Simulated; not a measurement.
# BrH3B2, PBE: a self-consistent calculation at fixed positions

Program: an electronic-structure code (development build), plane waves with its own PAW datasets. The cell is a known structure type with other elements put in, at an estimated volume. It was generated, and needn't be a real material.

## Input

Lengths are in Å, energies in eV and positions fractional. Keys for the starting density, mixing and convergence are left out.

```yaml
crystal:
  lattice:
    - [1.755503, 3.040621, 0.0]
    - [-1.755503, 3.040621, 0.0]
    - [0.0, 0.0, 5.953844]
  atoms:
    - { symbol: Br, position: [0.0, 0.0, 0.5] }
    - { symbol: H, position: [0.3333, 0.3334, 0.1455] }
    - { symbol: H, position: [0.6667, 0.6666, 0.8545] }
    - { symbol: H, position: [0.0, 0.0, 0.0] }
    - { symbol: B, position: [0.3333, 0.3334, 0.80057] }
    - { symbol: B, position: [0.6667, 0.6666, 0.19943] }
kpoints:
  mp_grid: { grid: [6, 6, 3], shift: [0.0, 0.0, 0.0] }
magnetization:
  spin_polarized: false
scf:
  occupations: { method: gaussian, width: 0.0787 }
  lower_state_search: "off"
hamiltonian:
  pseudopotentials: { kind: paw }
  xc: pbe
basis:
  ecutwfc: 420
```

## Result

- Free energy: -3132.4477 eV per cell, -522.0746 eV per atom (its zero depends on the PAW datasets)
- Energy extrapolated to zero smearing: -3132.4441 eV per cell
- Valence electrons: 16
- k-points at the start of the run: 34
- Spin: not polarised

Electrons near each atom are the smooth valence density's integral over a sphere (radii in Å: Br 1.40, H 0.66, B 1.15). The spheres may overlap, only waves up to 11 Å⁻¹ are summed, and the values aren't ionic charges.

| Atom | Electrons |
|---|---|
| Br 1 | 5.97 |
| H 2 | 0.50 |
| H 3 | 0.50 |
| H 4 | 0.45 |
| B 5 | 2.00 |
| B 6 | 2.00 |

Long-wave Fourier components of the smooth valence density, as its integral over the cell times exp(-iG·r), in electrons:

| h k l | d, Å | Re | Im |
|---|---|---|---|
| 0 0 1 | 5.954 | -2.11 | 0.00 |
| 1 1 0 | 3.041 | 1.67 | 0.00 |
| 1 0 0 | 3.041 | 1.67 | 0.00 |
| 0 1 0 | 3.041 | 1.67 | 0.00 |
| 0 0 2 | 2.977 | 1.25 | 0.00 |
| 1 0 1 | 2.708 | -1.60 | 0.00 |
| 1 0 -1 | 2.708 | -3.14 | 0.00 |
| 1 1 1 | 2.708 | -3.14 | 0.00 |
| 1 1 -1 | 2.708 | -1.60 | 0.00 |
| 0 1 1 | 2.708 | -1.60 | 0.00 |
| 0 1 -1 | 2.708 | -3.14 | 0.00 |
| 1 0 2 | 2.127 | 1.67 | 0.00 |
| 1 0 -2 | 2.127 | 2.06 | 0.00 |
| 1 1 2 | 2.127 | 2.06 | 0.00 |

This state isn't known to be the ground state.
